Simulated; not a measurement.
# Ni2Se4, PBE: a self-consistent calculation at fixed positions

Program: an electronic-structure code (development build), plane waves with its own PAW datasets. The cell is a known structure type with other elements put in, at an estimated volume. It was generated, and needn't be a real material.

## Input

Lengths are in Å, energies in eV and positions fractional. Keys for the starting density, mixing and convergence are left out.

```yaml
crystal:
  lattice:
    - [3.36773223, 1.62286053, 0.0]
    - [-3.36773223, 4.86858159, 0.0]
    - [-0.11461161, 1.62286053, -5.72421086]
  atoms:
    - { symbol: Ni, position: [0.0, 0.0, 0.0], spin: 2, spin_axis: [0.32423, 0.69275, -0.64418] }
    - { symbol: Ni, position: [0.5, 0.5, 0.0], spin: 2, spin_axis: [0.27018, 0.60658, 0.7477] }
    - { symbol: Se, position: [0.47381, 0.25502, 0.76113] }
    - { symbol: Se, position: [0.97381, 0.75502, 0.76113] }
    - { symbol: Se, position: [0.02619, 0.24498, 0.23887] }
    - { symbol: Se, position: [0.52619, 0.74498, 0.23887] }
kpoints:
  mp_grid: { grid: [5, 3, 3], shift: [0.0, 0.5, 0.5] }
magnetization:
  noncollinear: true
  spin_orbit: false
scf:
  occupations: { method: fermi_dirac }
hamiltonian:
  pseudopotentials: { kind: paw }
  xc: pbe
basis:
  ecutwfc: 420
```

## Result

- Free energy: -33555.6739 eV per cell, -5592.6123 eV per atom (its zero depends on the PAW datasets)
- Energy extrapolated to zero smearing: -33555.5653 eV per cell
- Valence electrons: 100
- k-points at the start of the run: 23
- Spin: spinor wavefunctions, with every site's spin moment under 0.01 μB

Electrons near each atom are the smooth valence density's integral over a sphere (radii in Å: Ni 1.38, Se 1.40). The spheres may overlap, only waves up to 11 Å⁻¹ are summed, and the values aren't ionic charges.

| Atom | Electrons |
|---|---|
| Ni 1 | 18.10 |
| Ni 2 | 18.10 |
| Se 3 | 15.02 |
| Se 4 | 15.02 |
| Se 5 | 15.02 |
| Se 6 | 15.02 |

Long-wave Fourier components of the smooth valence density, as the integral over the cell of the density times exp(-iG·r), in electrons:

| h k l | d, Å | Re | Im |
|---|---|---|---|
| 0 0 1 | 5.724 | 36.9 | 0.00 |
| 1 -1 0 | 3.367 | 37.6 | 0.00 |
| 1 -1 -1 | 2.928 | -14.3 | 0.00 |
| 1 -1 1 | 2.877 | 68.4 | 0.00 |
| 0 0 2 | 2.862 | -15.0 | 0.00 |
| 0 2 1 | 2.839 | 20.9 | 0.00 |
| 1 1 0 | 2.839 | 20.9 | 0.00 |
| 0 2 0 | 2.827 | -15.3 | 0.00 |
| 1 1 1 | 2.827 | -15.3 | 0.00 |
| 0 2 2 | 2.331 | 58.4 | 0.00 |
| 1 1 -1 | 2.331 | 58.4 | 0.00 |
| 0 2 -1 | 2.311 | 23.1 | 0.00 |
| 1 1 2 | 2.311 | 23.1 | 0.00 |
| 1 -1 -2 | 2.203 | 11.2 | 0.00 |

This state isn't known to be the ground state.
